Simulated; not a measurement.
# ThAg2, PBE: a self-consistent calculation at fixed positions

Program: an electronic-structure code (development build), plane waves with its own PAW datasets. The cell is strained, with displaced atoms. It was generated, and needn't be a real material.

## Input

Lengths are in Å, energies in eV and positions fractional. Keys for the starting density, mixing and convergence are left out.

```yaml
crystal:
  lattice:
    - [2.37998, 4.169446, -0.009665]
    - [-2.477779, 4.225911, -0.001986]
    - [-0.005325, -0.004664, 3.360499]
  atoms:
    - { symbol: Th, position: [0.017066, 0.966729, 0.962277] }
    - { symbol: Ag, position: [0.343357, 0.293404, 0.479984] }
    - { symbol: Ag, position: [0.663213, 0.664229, 0.459744] }
kpoints:
  mp_grid: { grid: [4, 4, 5], shift: [0.5, 0.5, 0.5] }
magnetization:
  spin_polarized: false
scf:
  occupations: { method: fermi_dirac }
  lower_state_search: "off"
hamiltonian:
  pseudopotentials: { kind: paw }
  xc: pbe
basis:
  ecutwfc: 420
```

## Result

- Free energy: -28415.2685 eV per cell, -9471.7562 eV per atom (its zero depends on the PAW datasets)
- Energy extrapolated to zero smearing: -28415.2359 eV per cell
- Valence electrons: 50
- k-points at the start of the run: 40
- Spin: not polarised

Electrons near each atom are the smooth valence density's integral over a sphere (radii in Å: Th 1.40, Ag 1.40). The spheres may overlap, only waves up to 11 Å⁻¹ are summed, and the values aren't ionic charges.

| Atom | Electrons |
|---|---|
| Th 1 | 8.54 |
| Ag 2 | 18.18 |
| Ag 3 | 18.18 |

Long-wave Fourier components of the smooth valence density, as the integral over the cell of the density times exp(-iG·r), in electrons:

| h k l | d, Å | Re | Im |
|---|---|---|---|
| 0 1 0 | 4.247 | -5.59 | -0.24 |
| 1 1 0 | 4.197 | -10.7 | -1.27 |
| 1 0 0 | 4.162 | -9.95 | -0.35 |
| 0 0 1 | 3.361 | -22.3 | -4.04 |
| 0 1 1 | 2.637 | 12.2 | 4.42 |
| 0 1 -1 | 2.634 | 10.3 | -0.51 |
| 1 1 -1 | 2.627 | 16.5 | -1.43 |
| 1 0 -1 | 2.620 | 13.1 | -3.16 |
| 1 1 1 | 2.620 | 13.5 | 4.31 |
| 1 0 1 | 2.609 | 15.7 | 2.57 |
| 1 2 0 | 2.449 | 22.3 | 5.74 |
| 1 -1 0 | 2.428 | 22.6 | -3.87 |
| 2 1 0 | 2.400 | 22.7 | 1.88 |
| 0 2 0 | 2.123 | -10.7 | -2.67 |

This state isn't known to be the ground state.
